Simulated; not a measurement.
# F12Sb2Mn, a composed functional: a self-consistent calculation at fixed positions

Program: an electronic-structure code (development build), plane waves with its own PAW datasets. The cell matches entry 1535152 of the Crystallography Open Database, at 1.030 times its volume per atom.

## Input

Lengths are in Å, energies in eV and positions fractional. Keys for the starting density, mixing and convergence are left out.

```yaml
crystal:
  lattice:
    - [5.223417, 0.0, 0.0]
    - [2.583749, 4.971799, 0.0]
    - [0.129914, 2.721832, 8.544584]
  atoms:
    - { symbol: F, position: [0.958, 0.2364, 0.5706] }
    - { symbol: F, position: [0.042, 0.7636, 0.4294] }
    - { symbol: F, position: [0.975, 0.2397, 0.8626] }
    - { symbol: F, position: [0.025, 0.7603, 0.1374] }
    - { symbol: Sb, position: [0.23136, 0.99248, 0.76257] }
    - { symbol: Sb, position: [0.76864, 0.00752, 0.23743] }
    - { symbol: F, position: [0.519, 0.7717, 0.9325] }
    - { symbol: F, position: [0.481, 0.2283, 0.0675] }
    - { symbol: Mn, position: [0.5, 0.5, 0.5] }
    - { symbol: F, position: [0.4715, 0.7789, 0.631] }
    - { symbol: F, position: [0.5285, 0.2211, 0.369] }
    - { symbol: F, position: [0.05, 0.7649, 0.7903] }
    - { symbol: F, position: [0.95, 0.2351, 0.2097] }
    - { symbol: F, position: [0.4104, 0.232, 0.6904] }
    - { symbol: F, position: [0.5896, 0.768, 0.3096] }
kpoints:
  mp_grid: { grid: [4, 4, 2], shift: [0.0, 0.5, 0.0] }
magnetization:
  spin_polarized: false
scf:
  occupations: { method: fermi_dirac }
  lower_state_search: "off"
hamiltonian:
  pseudopotentials: { kind: paw }
  xc: { exchange: r2scan, correlation: pbesol }
basis:
  ecutwfc: 500
```

## Result

- Free energy: -26660.3034 eV per cell, -1777.3536 eV per atom (its zero depends on the PAW datasets)
- Energy extrapolated to zero smearing: -26660.1694 eV per cell
- Valence electrons: 129
- k-points at the start of the run: 16
- Spin: not polarised

Electrons near each atom are the smooth valence density's integral over a sphere (radii in Å: F 0.96, Sb 1.40, Mn 1.40). The spheres may overlap, only waves up to 11 Å⁻¹ are summed, and the values aren't ionic charges.

| Atom | Electrons |
|---|---|
| F 1 | 6.78 |
| F 2 | 6.78 |
| F 3 | 6.78 |
| F 4 | 6.78 |
| Sb 5 | 14.20 |
| Sb 6 | 14.20 |
| F 7 | 6.77 |
| F 8 | 6.77 |
| Mn 9 | 13.93 |
| F 10 | 6.79 |
| F 11 | 6.79 |
| F 12 | 6.77 |
| F 13 | 6.77 |
| F 14 | 6.79 |
| F 15 | 6.79 |

Long-wave Fourier components of the smooth valence density, as the integral over the cell of the density times exp(-iG·r), in electrons:

| h k l | d, Å | Re | Im |
|---|---|---|---|
| 0 0 1 | 8.545 | -13.6 | 0.00 |
| 0 1 1 | 4.808 | 12.6 | 0.00 |
| 0 1 0 | 4.737 | 18.6 | 0.00 |
| 1 0 0 | 4.594 | -8.49 | 0.00 |
| 1 1 0 | 4.553 | 16.8 | 0.00 |
| 1 1 1 | 4.317 | 16.8 | 0.00 |
| 1 0 -1 | 4.290 | -16.0 | 0.00 |
| 0 0 2 | 4.272 | -15.9 | 0.00 |
| 1 0 1 | 3.840 | 40.5 | 0.00 |
| 0 1 2 | 3.797 | -40.5 | 0.00 |
| 1 1 -1 | 3.775 | -39.6 | 0.00 |
| 0 1 -1 | 3.695 | 13.0 | 0.00 |
| 1 1 2 | 3.400 | 12.8 | 0.00 |
| 1 0 -2 | 3.358 | -14.9 | 0.00 |

This state isn't known to be the ground state. Spin polarisation was switched off, and a magnetic state may lie much lower.
